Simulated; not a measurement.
# Rh6As4Yb, a composed functional: a self-consistent calculation at fixed positions

Program: an electronic-structure code (development build), plane waves with its own PAW datasets. The cell is a slab in vacuum. It was generated, and needn't be a real material.

## Input

Lengths are in Å, energies in eV and positions fractional. Keys for the starting density, mixing and convergence are left out.

```yaml
crystal:
  lattice:
    - [3.797509, 0.0, 0.0]
    - [-0.070044, 7.323154, 0.0]
    - [0.0, 0.0, 22.31305216]
  atoms:
    - { symbol: Rh, position: [0.52821, 0.01325, 0.40881581] }
    - { symbol: Rh, position: [0.625016, 0.515302, 0.42695305] }
    - { symbol: Rh, position: [0.400681, 0.744627, 0.59837607] }
    - { symbol: As, position: [0.490536, 0.465235, 0.52527047] }
    - { symbol: As, position: [0.420873, 0.052667, 0.53901429] }
    - { symbol: As, position: [0.481639, 0.748083, 0.38094295] }
    - { symbol: As, position: [0.966295, 0.325036, 0.38665717] }
    - { symbol: Yb, position: [0.989142, 0.772556, 0.49474144] }
    - { symbol: Rh, position: [0.083942, 0.070214, 0.61905705] }
    - { symbol: Rh, position: [0.002865, 0.496445, 0.60873981] }
    - { symbol: Rh, position: [0.958694, 0.285578, 0.50482547] }
kpoints:
  mp_grid: { grid: [5, 3, 1], shift: [0.0, 0.0, 0.0] }
magnetization:
  spin_polarized: false
scf:
  occupations: { method: fermi_dirac }
  lower_state_search: standard
hamiltonian:
  pseudopotentials: { kind: paw }
  xc: { exchange: r2scan, correlation: pbe }
efield:
  axis: 3
  dipole_correction: true
basis:
  ecutwfc: 500
```

## Result

- Free energy: -71742.7869 eV per cell, -6522.0715 eV per atom (its zero depends on the PAW datasets)
- Energy extrapolated to zero smearing: -71742.5788 eV per cell
- Valence electrons: 186
- k-points at the start of the run: 8
- Spin: not polarised

Electrons near each atom are the smooth valence density's integral over a sphere (radii in Å: Rh 1.40, As 1.40, Yb 1.40). The spheres may overlap, only waves up to 11 Å⁻¹ are summed, and the values aren't ionic charges.

| Atom | Electrons |
|---|---|
| Rh 1 | 16.36 |
| Rh 2 | 17.12 |
| Rh 3 | 16.26 |
| As 4 | 14.69 |
| As 5 | 14.40 |
| As 6 | 15.04 |
| As 7 | 14.28 |
| Yb 8 | 22.11 |
| Rh 9 | 16.14 |
| Rh 10 | 16.13 |
| Rh 11 | 16.48 |

Long-wave Fourier components of the smooth valence density, as its integral over the cell times exp(-iG·r), in electrons:

| h k l | d, Å | Re | Im |
|---|---|---|---|
| 0 0 1 | 22.313 | -160 | 1.10 |
| 0 0 2 | 11.156 | 95.8 | -1.96 |
| 0 0 3 | 7.438 | -23.5 | 2.74 |
| 0 1 0 | 7.323 | -9.16 | 9.53 |
| 0 1 1 | 6.958 | 8.51 | -5.08 |
| 0 1 -1 | 6.958 | 9.05 | -10.8 |
| 0 1 2 | 6.122 | -6.87 | -0.26 |
| 0 1 -2 | 6.122 | -8.27 | 8.20 |
| 0 0 4 | 5.578 | -25.5 | -4.02 |
| 0 1 3 | 5.218 | 4.71 | 4.43 |
| 0 1 -3 | 5.218 | 6.21 | -3.02 |
| 0 0 5 | 4.463 | 36.0 | 6.46 |
| 0 1 4 | 4.438 | -3.54 | -6.59 |
| 0 1 -4 | 4.438 | -1.98 | -1.61 |

This state isn't known to be the ground state.
